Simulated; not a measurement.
# Sb2Ag6S6, r2SCAN: a self-consistent calculation at fixed positions

Program: an electronic-structure code (development build), plane waves with its own PAW datasets. The cell is strained, with displaced atoms. It was generated, and needn't be a real material.

## Input

Lengths are in Å, energies in eV and positions fractional. Keys for the starting density, mixing and convergence are left out.

```yaml
crystal:
  lattice:
    - [6.95539, 0.045254, -0.078946]
    - [-1.635215, 6.809878, 0.021387]
    - [-1.765734, -2.179378, 6.480151]
  atoms:
    - { symbol: Sb, position: [0.080107, 0.087492, 0.083818] }
    - { symbol: Sb, position: [0.592946, 0.600232, 0.593642] }
    - { symbol: Ag, position: [0.680709, 0.51705, 0.023586] }
    - { symbol: Ag, position: [0.039378, 0.66424, 0.517421] }
    - { symbol: Ag, position: [0.504007, 0.992202, 0.627244] }
    - { symbol: Ag, position: [0.007495, 0.145695, 0.504384] }
    - { symbol: Ag, position: [0.126236, 0.505581, 4.0e-05] }
    - { symbol: Ag, position: [0.508146, 0.998574, 0.127967] }
    - { symbol: S, position: [0.788208, 0.193947, 0.01499] }
    - { symbol: S, position: [0.020516, 0.823955, 0.232426] }
    - { symbol: S, position: [0.213604, 0.00418, 0.818753] }
    - { symbol: S, position: [0.710827, 0.300468, 0.517442] }
    - { symbol: S, position: [0.330977, 0.502138, 0.712398] }
    - { symbol: S, position: [0.534985, 0.711517, 0.310467] }
kpoints:
  mp_grid: { grid: [3, 3, 3], shift: [0.5, 0.0, 0.5] }
magnetization:
  spin_polarized: false
scf:
  occupations: { method: cold, width: 0.2201 }
  lower_state_search: "off"
hamiltonian:
  pseudopotentials: { kind: paw }
  xc: r2scan
basis:
  ecutwfc: 500
```

## Result

- Free energy: -64055.3366 eV per cell, -4575.3812 eV per atom (its zero depends on the PAW datasets)
- Energy extrapolated to zero smearing: -64055.3366 eV per cell
- Valence electrons: 180
- k-points at the start of the run: 14
- Spin: not polarised

Electrons near each atom are the smooth valence density's integral over a sphere (radii in Å: Sb 1.40, Ag 1.40, S 1.32). The spheres may overlap, only waves up to 11 Å⁻¹ are summed, and the values aren't ionic charges.

| Atom | Electrons |
|---|---|
| Sb 1 | 13.35 |
| Sb 2 | 13.37 |
| Ag 3 | 17.96 |
| Ag 4 | 17.95 |
| Ag 5 | 17.93 |
| Ag 6 | 17.95 |
| Ag 7 | 17.84 |
| Ag 8 | 17.98 |
| S 9 | 5.48 |
| S 10 | 5.46 |
| S 11 | 5.45 |
| S 12 | 5.36 |
| S 13 | 5.46 |
| S 14 | 5.43 |

Long-wave Fourier components of the smooth valence density, as its integral over the cell times exp(-iG·r), in electrons:

| h k l | d, Å | Re | Im |
|---|---|---|---|
| 0 1 0 | 6.467 | 3.56 | 5.20 |
| 0 0 1 | 6.461 | -0.12 | 0.29 |
| 1 0 0 | 6.383 | 3.52 | 1.48 |
| 1 0 -1 | 5.568 | -9.01 | 5.69 |
| 0 1 -1 | 5.533 | -10.2 | -1.21 |
| 1 -1 0 | 5.466 | -13.7 | 0.96 |
| 1 1 -1 | 4.228 | -6.28 | -2.83 |
| 1 -1 -1 | 4.211 | -1.36 | -1.64 |
| 1 -1 1 | 4.136 | -3.57 | -4.97 |
| 0 1 1 | 3.982 | -11.3 | -19.5 |
| 1 1 0 | 3.970 | -9.47 | -21.0 |
| 1 0 1 | 3.930 | -1.64 | -11.3 |
| 1 0 -2 | 3.373 | 26.1 | -15.6 |
| 0 2 -1 | 3.349 | 37.3 | 10.7 |

This state isn't known to be the ground state.
